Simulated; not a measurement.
# Fe4O8Li4, PBE +U: a self-consistent calculation at fixed positions

Program: an electronic-structure code (development build), plane waves with its own PAW datasets. The cell is a known structure type with other elements put in, at an estimated volume. It was generated, and needn't be a real material.

## Input

Lengths are in Å, energies in eV and positions fractional. Keys for the starting density, mixing and convergence are left out.

```yaml
crystal:
  lattice:
    - [1.34285089, 2.32588915, 0.0]
    - [-1.34284988, 2.32588915, 10.58556876]
    - [2.68570078, 0.0, 10.58556876]
  atoms:
    - { symbol: Fe, position: [0.375, 0.9583, 0.2917], spin: 4.0 }
    - { symbol: Fe, position: [0.875, 0.4583, 0.7917], spin: -4.0 }
    - { symbol: Fe, position: [0.12505, 0.54165, 0.20835], spin: 4.0 }
    - { symbol: Fe, position: [0.62505, 0.04165, 0.70835], spin: -4.0 }
    - { symbol: O, position: [0.4291, 0.2376, 0.9042], spin: 0.0 }
    - { symbol: O, position: [0.9291, 0.7376, 0.4042], spin: 0.0 }
    - { symbol: O, position: [0.17905, 0.15425, 0.48755], spin: 0.0 }
    - { symbol: O, position: [0.67905, 0.65425, 0.98755], spin: 0.0 }
    - { symbol: O, position: [0.3209, 0.3458, 0.0124], spin: 0.0 }
    - { symbol: O, position: [0.8209, 0.8458, 0.5124], spin: 0.0 }
    - { symbol: O, position: [0.07095, 0.26245, 0.59575], spin: 0.0 }
    - { symbol: O, position: [0.57095, 0.76245, 0.09575], spin: 0.0 }
    - { symbol: Li, position: [0.0, 0.0, 0.0], spin: 0.0 }
    - { symbol: Li, position: [0.5, 0.5, 0.5], spin: 0.0 }
    - { symbol: Li, position: [0.25, 0.75, 0.75], spin: 0.0 }
    - { symbol: Li, position: [0.75, 0.25, 0.25], spin: 0.0 }
kpoints:
  mp_grid: { grid: [7, 4, 4], shift: [0.5, 0.0, 0.0] }
magnetization:
  spin_polarized: true
scf:
  occupations: { method: fermi_dirac }
hamiltonian:
  pseudopotentials: { kind: paw }
  xc: pbe
  hubbard:
    projectors: all-electron-ortho-atomic
    sites: [{ species: Fe, l: d, u_eff: 2.26 }]
basis:
  ecutwfc: 420
```

## Result

- Free energy: -23275.4053 eV per cell, -1454.7128 eV per atom (its zero depends on the PAW datasets)
- Energy extrapolated to zero smearing: -23275.3881 eV per cell
- Valence electrons: 124
- k-points at the start of the run: 58
- Spin: collinear
- Total spin moment of the cell: about 0.0 μB

Electrons near each atom are the smooth valence density's integral over a sphere (radii in Å: Fe 1.40, O 0.95, Li 1.40). The spheres may overlap, only waves up to 11 Å⁻¹ are summed, and the values aren't ionic charges. The spin moments are the program's own, from other spheres that don't overlap.

| Atom | Electrons | Spin moment, μB |
|---|---|---|
| Fe 1 | 16.90 | 3.55 |
| Fe 2 | 16.90 | -3.55 |
| Fe 3 | 16.90 | 3.55 |
| Fe 4 | 16.90 | -3.55 |
| O 5 | 5.81 | -0.12 |
| O 6 | 5.81 | 0.12 |
| O 7 | 5.82 | -0.12 |
| O 8 | 5.82 | 0.12 |
| O 9 | 5.82 | -0.12 |
| O 10 | 5.82 | 0.12 |
| O 11 | 5.81 | -0.12 |
| O 12 | 5.81 | 0.12 |
| Li 13 | 3.22 | 0.00 |
| Li 14 | 3.22 | 0.00 |
| Li 15 | 3.22 | 0.01 |
| Li 16 | 3.22 | -0.01 |

Long-wave Fourier components of the smooth valence density, as the integral over the cell of the density times exp(-iG·r), in electrons:

| h k l | d, Å | Re | Im |
|---|---|---|---|
| 0 2 2 | 5.293 | -55.3 | 0.00 |
| 0 4 4 | 2.646 | 18.4 | 0.00 |
| 1 1 0 | 2.326 | -27.2 | 0.00 |
| 1 0 1 | 2.326 | -27.2 | 0.00 |
| 0 1 -1 | 2.326 | -27.2 | 0.00 |
| 1 0 -1 | 2.272 | 13.1 | 0.00 |
| 1 2 1 | 2.272 | -13.1 | 0.00 |
| 1 1 2 | 2.272 | 13.1 | -0.01 |
| 1 -1 0 | 2.272 | -13.1 | 0.01 |
| 0 0 2 | 2.272 | -13.2 | 0.02 |
| 0 2 0 | 2.272 | 13.2 | 0.02 |
| 1 3 2 | 2.129 | 26.8 | 0.00 |
| 1 -1 -2 | 2.129 | 26.8 | 0.00 |
| 1 2 3 | 2.129 | 26.8 | 0.00 |

This state isn't known to be the ground state.
